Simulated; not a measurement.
# Rh4As12, r2SCAN: a self-consistent calculation at fixed positions

Program: an electronic-structure code (development build), plane waves with its own PAW datasets. The cell is strained, with displaced atoms. It was generated, and needn't be a real material.

## Input

Lengths are in Å, energies in eV and positions fractional. Keys for the starting density, mixing and convergence are left out.

```yaml
crystal:
  lattice:
    - [-4.269854, 4.418837, 4.199023]
    - [4.310688, -4.29248, 4.113501]
    - [4.213322, 4.235948, -4.072666]
  atoms:
    - { symbol: Rh, position: [0.519162, 0.527429, 0.509456] }
    - { symbol: Rh, position: [0.988002, 0.000325, 0.483831] }
    - { symbol: Rh, position: [0.493915, 0.004112, 0.00946] }
    - { symbol: Rh, position: [0.969481, 0.479351, 0.971515] }
    - { symbol: As, position: [0.493104, 0.152246, 0.344117] }
    - { symbol: As, position: [0.7849, 0.134458, 0.643961] }
    - { symbol: As, position: [0.523978, 0.844866, 0.669746] }
    - { symbol: As, position: [0.194086, 0.856627, 0.347735] }
    - { symbol: As, position: [0.359196, 0.496035, 0.153205] }
    - { symbol: As, position: [0.652365, 0.793698, 0.156729] }
    - { symbol: As, position: [0.638758, 0.495473, 0.845577] }
    - { symbol: As, position: [0.35497, 0.207849, 0.861944] }
    - { symbol: As, position: [0.151035, 0.34334, 0.489785] }
    - { symbol: As, position: [0.151601, 0.66291, 0.813772] }
    - { symbol: As, position: [0.839069, 0.642722, 0.494615] }
    - { symbol: As, position: [0.84041, 0.32973, 0.184747] }
kpoints:
  mp_grid: { grid: [3, 3, 3], shift: [0.5, 0.5, 0.0] }
magnetization:
  spin_polarized: false
scf:
  occupations: { method: fermi_dirac }
  lower_state_search: "off"
hamiltonian:
  pseudopotentials: { kind: paw }
  xc: r2scan
basis:
  ecutwfc: 500
```

## Result

- Free energy: -84041.9191 eV per cell, -5252.6199 eV per atom (its zero depends on the PAW datasets)
- Energy extrapolated to zero smearing: -84041.9101 eV per cell
- Valence electrons: 248
- k-points at the start of the run: 14
- Spin: not polarised

Electrons near each atom are the smooth valence density's integral over a sphere (radii in Å: Rh 1.40, As 1.40). The spheres may overlap, only waves up to 11 Å⁻¹ are summed, and the values aren't ionic charges.

| Atom | Electrons |
|---|---|
| Rh 1 | 16.90 |
| Rh 2 | 16.66 |
| Rh 3 | 16.75 |
| Rh 4 | 16.61 |
| As 5 | 14.24 |
| As 6 | 14.29 |
| As 7 | 14.33 |
| As 8 | 14.06 |
| As 9 | 14.22 |
| As 10 | 14.26 |
| As 11 | 14.26 |
| As 12 | 14.19 |
| As 13 | 14.16 |
| As 14 | 14.20 |
| As 15 | 14.27 |
| As 16 | 14.24 |

Long-wave Fourier components of the smooth valence density, as the integral over the cell of the density times exp(-iG·r), in electrons:

| h k l | d, Å | Re | Im |
|---|---|---|---|
| 1 -1 0 | 6.113 | -11.9 | -0.53 |
| 1 0 0 | 6.084 | -22.3 | 8.25 |
| 0 0 1 | 6.031 | -15.0 | -0.79 |
| 0 1 0 | 5.980 | -15.9 | -0.88 |
| 1 0 -1 | 5.920 | -16.2 | -2.28 |
| 0 1 -1 | 5.905 | -15.2 | 0.62 |
| 1 -1 1 | 4.326 | -41.0 | -7.47 |
| 1 -1 -1 | 4.262 | -37.6 | -0.97 |
| 1 1 -1 | 4.155 | -30.7 | 1.54 |
| 2 -1 0 | 3.545 | -22.1 | -1.46 |
| 1 0 1 | 3.525 | -18.4 | -3.54 |
| 2 -1 -1 | 3.494 | -19.0 | 2.74 |
| 0 1 1 | 3.487 | -17.8 | -8.76 |
| 1 -2 1 | 3.485 | -20.4 | 4.28 |

This state isn't known to be the ground state.
